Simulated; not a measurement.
# S4Yb2Te, PBEsol: a self-consistent calculation at fixed positions

Program: an electronic-structure code (development build), plane waves with its own PAW datasets. The cell is a crystal's, with a point defect. It was generated, and needn't be a real material.

## Input

Lengths are in Å, energies in eV and positions fractional. Keys for the starting density, mixing and convergence are left out.

```yaml
crystal:
  lattice:
    - [-0.003207, -1.94845, 3.241964]
    - [2.030589, -5.389469, -3.287712]
    - [7.363414, -0.031002, -0.025967]
  atoms:
    - { symbol: S, position: [0.006023, 0.739413, 0.774916] }
    - { symbol: S, position: [0.492841, 0.236991, 0.744424] }
    - { symbol: S, position: [0.974387, 0.244157, 0.251663] }
    - { symbol: S, position: [0.491198, 0.744967, 0.231981] }
    - { symbol: Yb, position: [0.00504, 0.98535, 0.00419] }
    - { symbol: Yb, position: [0.529087, 0.48148, 0.009558] }
    - { symbol: Te, position: [0.992666, 0.59857, 0.432649] }
kpoints:
  mp_grid: { grid: [5, 3, 3], shift: [0.0, 0.0, 0.0] }
magnetization:
  spin_polarized: false
scf:
  occupations: { method: fermi_dirac }
  lower_state_search: "off"
hamiltonian:
  pseudopotentials: { kind: paw }
  xc: pbesol
basis:
  ecutwfc: 420
```

## Result

- Free energy: -37800.1342 eV per cell, -5400.0192 eV per atom (its zero depends on the PAW datasets)
- Energy extrapolated to zero smearing: -37799.9774 eV per cell
- Valence electrons: 88
- k-points at the start of the run: 23
- Spin: not polarised

Electrons near each atom are the smooth valence density's integral over a sphere (radii in Å: S 1.32, Yb 1.40, Te 1.40). The spheres may overlap, only waves up to 11 Å⁻¹ are summed, and the values aren't ionic charges.

| Atom | Electrons |
|---|---|
| S 1 | 5.24 |
| S 2 | 5.16 |
| S 3 | 5.22 |
| S 4 | 5.56 |
| Yb 5 | 22.08 |
| Yb 6 | 22.05 |
| Te 7 | 13.95 |

Long-wave Fourier components of the smooth valence density, as its integral over the cell times exp(-iG·r), in electrons:

| h k l | d, Å | Re | Im |
|---|---|---|---|
| 0 0 1 | 6.997 | 32.1 | -7.53 |
| 0 1 0 | 6.302 | -10.9 | 7.21 |
| 0 1 1 | 5.636 | 12.6 | -0.78 |
| 0 1 -1 | 4.092 | 5.83 | -9.80 |
| 1 0 0 | 3.782 | 11.3 | 3.36 |
| 0 1 2 | 3.566 | -10.8 | -1.39 |
| 0 0 2 | 3.499 | 29.3 | 4.88 |
| 1 0 1 | 3.328 | -7.64 | -1.49 |
| 1 0 -1 | 3.327 | -9.55 | 5.79 |
| 0 2 1 | 3.281 | 26.9 | 12.9 |
| 1 -1 0 | 3.252 | 24.7 | -13.4 |
| 1 1 0 | 3.234 | 26.2 | 5.33 |
| 0 2 0 | 3.151 | 24.9 | -3.34 |
| 1 -1 -1 | 3.148 | 31.3 | -3.42 |

This state isn't known to be the ground state.
